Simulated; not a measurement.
# BRh3Dy, PBE: a self-consistent calculation at fixed positions

Program: an electronic-structure code (development build), plane waves with its own PAW datasets. The cell is strained, with displaced atoms. It was generated, and needn't be a real material.

## Input

Lengths are in Å, energies in eV and positions fractional. Keys for the starting density, mixing and convergence are left out.

```yaml
crystal:
  lattice:
    - [4.279087, -0.010043, -0.023372]
    - [-0.010043, 4.264518, -0.03057]
    - [-0.023372, -0.03057, 4.190602]
  atoms:
    - { symbol: B, position: [0.541795, 0.475178, 0.474221] }
    - { symbol: Rh, position: [0.018922, 0.536872, 0.475694] }
    - { symbol: Rh, position: [0.517115, 0.035289, 0.47928] }
    - { symbol: Rh, position: [0.502383, 0.508467, 0.998308] }
    - { symbol: Dy, position: [0.023807, 0.967786, 0.016606] }
kpoints:
  mp_grid: { grid: [4, 4, 4], shift: [0.0, 0.0, 0.5] }
magnetization:
  spin_polarized: false
scf:
  occupations: { method: fermi_dirac }
  lower_state_search: "off"
hamiltonian:
  pseudopotentials: { kind: paw }
  xc: pbe
basis:
  ecutwfc: 420
```

## Result

- Free energy: -29968.8905 eV per cell, -5993.7781 eV per atom (its zero depends on the PAW datasets)
- Energy extrapolated to zero smearing: -29968.4270 eV per cell
- Valence electrons: 74
- k-points at the start of the run: 32
- Spin: not polarised

Electrons near each atom are the smooth valence density's integral over a sphere (radii in Å: B 1.15, Rh 1.40, Dy 1.40). The spheres may overlap, only waves up to 11 Å⁻¹ are summed, and the values aren't ionic charges.

| Atom | Electrons |
|---|---|
| B 1 | 3.50 |
| Rh 2 | 16.39 |
| Rh 3 | 16.46 |
| Rh 4 | 16.41 |
| Dy 5 | 18.01 |

Long-wave Fourier components of the smooth valence density, as its integral over the cell times exp(-iG·r), in electrons:

| h k l | d, Å | Re | Im |
|---|---|---|---|
| 1 0 0 | 4.279 | -0.04 | -1.73 |
| 0 1 0 | 4.264 | -0.16 | 3.63 |
| 0 0 1 | 4.190 | 0.32 | -5.56 |
| 1 -1 0 | 3.028 | 2.49 | -7.08 |
| 1 1 0 | 3.013 | 4.46 | 7.01 |
| 0 1 -1 | 3.011 | 2.58 | 4.23 |
| 1 0 -1 | 3.010 | 3.22 | -0.54 |
| 1 0 1 | 2.977 | 2.83 | -3.38 |
| 0 1 1 | 2.967 | 3.14 | 2.31 |
| 1 1 -1 | 2.467 | 34.1 | -6.95 |
| 1 -1 1 | 2.457 | 34.4 | 0.43 |
| 1 -1 -1 | 2.451 | 35.8 | -2.27 |
| 1 1 1 | 2.426 | 35.2 | -4.56 |
| 2 0 0 | 2.139 | 31.1 | -6.60 |

This state isn't known to be the ground state.
